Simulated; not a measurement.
# Li2Nb2P6, PBE: a self-consistent calculation at fixed positions

Program: an electronic-structure code (development build), plane waves with its own PAW datasets. The cell is a known structure type with other elements put in, then strained and with its atoms displaced. It was generated, and needn't be a real material.

## Input

Lengths are in Å, energies in eV and positions fractional. Keys for the starting density, mixing and convergence are left out.

```yaml
crystal:
  lattice:
    - [3.117803, 5.397687, -0.254008]
    - [-3.125349, 5.402043, -0.042623]
    - [-0.183569, -3.750667, 5.501302]
  atoms:
    - { symbol: Li, position: [0.336739, 0.289063, 0.896463] }
    - { symbol: Li, position: [0.778292, 0.74039, 0.3188] }
    - { symbol: Nb, position: [0.011347, 0.018235, 0.045126] }
    - { symbol: Nb, position: [0.505639, 0.515498, 0.529934] }
    - { symbol: P, position: [0.168124, 0.324284, 0.253167] }
    - { symbol: P, position: [0.767342, 0.145958, 0.266474] }
    - { symbol: P, position: [0.370032, 0.723647, 0.229488] }
    - { symbol: P, position: [0.271981, 0.859721, 0.796967] }
    - { symbol: P, position: [0.904858, 0.615273, 0.728151] }
    - { symbol: P, position: [0.649588, 0.258804, 0.723056] }
kpoints:
  mp_grid: { grid: [4, 4, 4], shift: [0.0, 0.5, 0.5] }
magnetization:
  spin_polarized: false
scf:
  occupations: { method: fermi_dirac, width: 0.0122 }
  lower_state_search: "off"
hamiltonian:
  pseudopotentials: { kind: paw }
  xc: pbe
basis:
  ecutwfc: 420
```

## Result

- Free energy: -14044.9807 eV per cell, -1404.4981 eV per atom (its zero depends on the PAW datasets)
- Energy extrapolated to zero smearing: -14044.9786 eV per cell
- Valence electrons: 62
- k-points at the start of the run: 32
- Spin: not polarised

Electrons near each atom are the smooth valence density's integral over a sphere (radii in Å: Li 1.40, Nb 1.40, P 1.39). The spheres may overlap, only waves up to 11 Å⁻¹ are summed, and the values aren't ionic charges.

| Atom | Electrons |
|---|---|
| Li 1 | 2.80 |
| Li 2 | 2.72 |
| Nb 3 | 12.17 |
| Nb 4 | 12.08 |
| P 5 | 4.93 |
| P 6 | 4.53 |
| P 7 | 4.70 |
| P 8 | 4.39 |
| P 9 | 4.46 |
| P 10 | 4.81 |

Long-wave Fourier components of the smooth valence density, as its integral over the cell times exp(-iG·r), in electrons:

| h k l | d, Å | Re | Im |
|---|---|---|---|
| 0 0 1 | 5.387 | 0.67 | -1.95 |
| 1 1 -1 | 5.204 | 1.39 | -0.34 |
| 0 1 0 | 5.176 | -1.38 | -1.09 |
| 1 0 0 | 4.982 | -0.77 | -0.85 |
| 1 0 -1 | 4.673 | 17.6 | -0.66 |
| 0 1 -1 | 4.429 | 19.2 | 2.31 |
| 1 1 0 | 4.375 | 18.5 | -1.67 |
| 1 1 -2 | 3.323 | 13.7 | 7.33 |
| 0 1 1 | 3.286 | 14.8 | -6.90 |
| 1 2 -1 | 3.120 | 12.1 | 0.22 |
| 1 -1 0 | 3.116 | 12.8 | 0.09 |
| 2 1 -1 | 3.109 | 13.6 | 0.44 |
| 1 0 1 | 3.105 | 12.9 | -7.93 |
| 1 0 -2 | 2.884 | -2.11 | 0.04 |

This state isn't known to be the ground state.
